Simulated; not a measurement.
# TmRh2Ga2, PBE +U: a self-consistent calculation at fixed positions

Program: an electronic-structure code (development build), plane waves with its own PAW datasets. The cell is a known structure type with other elements put in, at an estimated volume. It was generated, and needn't be a real material.

## Input

Lengths are in Å, energies in eV and positions fractional. Keys for the starting density, mixing and convergence are left out.

```yaml
crystal:
  lattice:
    - [0.0, 4.0850987, 0.0]
    - [4.0850987, 0.0, 0.0]
    - [2.04254935, 2.04254935, -5.09204674]
  atoms:
    - { symbol: Tm, position: [0.0, 0.0, 0.0], spin: 2.0 }
    - { symbol: Rh, position: [0.75, 0.25, 0.5], spin: 1.0 }
    - { symbol: Rh, position: [0.25, 0.75, 0.5], spin: 1.0 }
    - { symbol: Ga, position: [0.375, 0.375, 0.25] }
    - { symbol: Ga, position: [0.625, 0.625, 0.75] }
kpoints:
  mp_grid: { grid: [5, 5, 4], shift: [0.5, 0.5, 0.0] }
magnetization:
  spin_polarized: true
scf:
  occupations: { method: fermi_dirac }
hamiltonian:
  pseudopotentials: { kind: paw }
  xc: pbe
  hubbard:
    projectors: all-electron-ortho-atomic
    sites: [{ species: Tm, l: f, u: 4.08, j: 0.49 }]
basis:
  ecutwfc: 420
```

## Result

- Free energy: -33286.4465 eV per cell, -6657.2893 eV per atom (its zero depends on the PAW datasets)
- Energy extrapolated to zero smearing: -33286.3780 eV per cell
- Valence electrons: 83
- k-points at the start of the run: 51 (the crystal's symmetry wasn't imposed)
- Spin: collinear
- Total spin moment of the cell: about 1.5 μB

Electrons near each atom are the smooth valence density's integral over a sphere (radii in Å: Tm 1.40, Rh 1.40, Ga 1.40). The spheres may overlap, only waves up to 11 Å⁻¹ are summed, and the values aren't ionic charges. The spin moments are the program's own, from other spheres that don't overlap.

| Atom | Electrons | Spin moment, μB |
|---|---|---|
| Tm 1 | 20.80 | 1.50 |
| Rh 2 | 16.55 | 0.00 |
| Rh 3 | 16.55 | 0.00 |
| Ga 4 | 12.66 | 0.00 |
| Ga 5 | 12.66 | 0.00 |

Eigenvalues of the Hubbard occupation matrices (spin up; spin down):

- Tm 1 4f: 1.00 1.00 1.00 1.00 1.00 1.00 1.00; 0.01 0.52 0.99 1.00 1.00 1.00 1.00

Long-wave Fourier components of the smooth valence density, as its integral over the cell times exp(-iG·r), in electrons:

| h k l | d, Å | Re | Im |
|---|---|---|---|
| 0 0 1 | 5.092 | -9.19 | 0.00 |
| 0 1 0 | 3.791 | 3.26 | 0.00 |
| 0 1 1 | 3.791 | 3.26 | 0.00 |
| 1 0 0 | 3.791 | 3.26 | 0.00 |
| 1 0 1 | 3.791 | 3.26 | 0.00 |
| 1 1 1 | 2.889 | 12.4 | 0.00 |
| 1 -1 0 | 2.889 | 12.4 | 0.00 |
| 0 1 2 | 2.611 | 26.2 | 0.00 |
| 0 1 -1 | 2.611 | 26.2 | 0.00 |
| 1 0 2 | 2.611 | 26.2 | 0.00 |
| 1 0 -1 | 2.611 | 26.2 | 0.00 |
| 0 0 2 | 2.546 | 15.8 | 0.00 |
| 1 1 0 | 2.513 | 32.0 | 0.00 |
| 1 1 2 | 2.513 | 32.0 | 0.00 |

A later search on this cell and these settings reached a state 2.5 meV per atom lower, so the state above isn't the ground state. An open f shell has many self-consistent states, and a run often ends in a higher one.
